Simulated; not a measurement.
# Cl6Tl2Pb2, PBE: a self-consistent calculation at fixed positions

Program: an electronic-structure code (development build), plane waves with its own PAW datasets. The cell is a known structure type with other elements put in, at an estimated volume. It was generated, and needn't be a real material.

## Input

Lengths are in Å, energies in eV and positions fractional. Keys for the starting density, mixing and convergence are left out.

```yaml
crystal:
  lattice:
    - [4.210044, 0.0, 0.0]
    - [2.105022, -6.774757, 0.0]
    - [0.0, 0.0, -10.793186]
  atoms:
    - { symbol: Cl, position: [0.9224, 0.1552, 0.75] }
    - { symbol: Cl, position: [0.0776, 0.8448, 0.25] }
    - { symbol: Tl, position: [0.2489, 0.5022, 0.75] }
    - { symbol: Tl, position: [0.7511, 0.4978, 0.25] }
    - { symbol: Cl, position: [0.6436, 0.7128, 0.9435] }
    - { symbol: Cl, position: [0.3564, 0.2872, 0.4435] }
    - { symbol: Cl, position: [0.3564, 0.2872, 0.0565] }
    - { symbol: Cl, position: [0.6436, 0.7128, 0.5565] }
    - { symbol: Pb, position: [0.0, 0.0, 0.0] }
    - { symbol: Pb, position: [0.0, 0.0, 0.5] }
kpoints:
  mp_grid: { grid: [5, 3, 2], shift: [0.5, 0.5, 0.0] }
magnetization:
  spin_polarized: false
scf:
  occupations: { method: fermi_dirac }
  lower_state_search: "off"
hamiltonian:
  pseudopotentials: { kind: paw }
  xc: pbe
basis:
  ecutwfc: 420
```

## Result

- Free energy: -53189.2829 eV per cell, -5318.9283 eV per atom (its zero depends on the PAW datasets)
- Energy extrapolated to zero smearing: -53189.2829 eV per cell
- Valence electrons: 96
- k-points at the start of the run: 16
- Spin: not polarised

Electrons near each atom are the smooth valence density's integral over a sphere (radii in Å: Cl 1.28, Tl 1.40, Pb 1.40). The spheres may overlap, only waves up to 11 Å⁻¹ are summed, and the values aren't ionic charges.

| Atom | Electrons |
|---|---|
| Cl 1 | 6.19 |
| Cl 2 | 6.19 |
| Tl 3 | 11.11 |
| Tl 4 | 11.11 |
| Cl 5 | 6.17 |
| Cl 6 | 6.17 |
| Cl 7 | 6.17 |
| Cl 8 | 6.17 |
| Pb 9 | 11.77 |
| Pb 10 | 11.77 |

Long-wave Fourier components of the smooth valence density, as the integral over the cell of the density times exp(-iG·r), in electrons:

| h k l | d, Å | Re | Im |
|---|---|---|---|
| 0 1 0 | 6.775 | 2.72 | 0.00 |
| 0 1 1 | 5.738 | 1.47 | 0.00 |
| 0 1 -1 | 5.738 | -1.47 | 0.00 |
| 0 0 2 | 5.397 | 7.26 | 0.00 |
| 0 1 2 | 4.221 | 28.4 | 0.00 |
| 0 1 -2 | 4.221 | 28.4 | 0.00 |
| 1 0 0 | 4.020 | 15.4 | 0.00 |
| 1 1 0 | 4.020 | 15.4 | 0.00 |
| 1 0 1 | 3.768 | 7.59 | 0.00 |
| 1 0 -1 | 3.768 | -7.59 | 0.00 |
| 1 1 1 | 3.768 | -7.59 | 0.00 |
| 1 1 -1 | 3.768 | 7.59 | 0.00 |
| 0 2 0 | 3.387 | 14.4 | 0.00 |
| 0 2 1 | 3.232 | 10.1 | 0.00 |

This state isn't known to be the ground state.
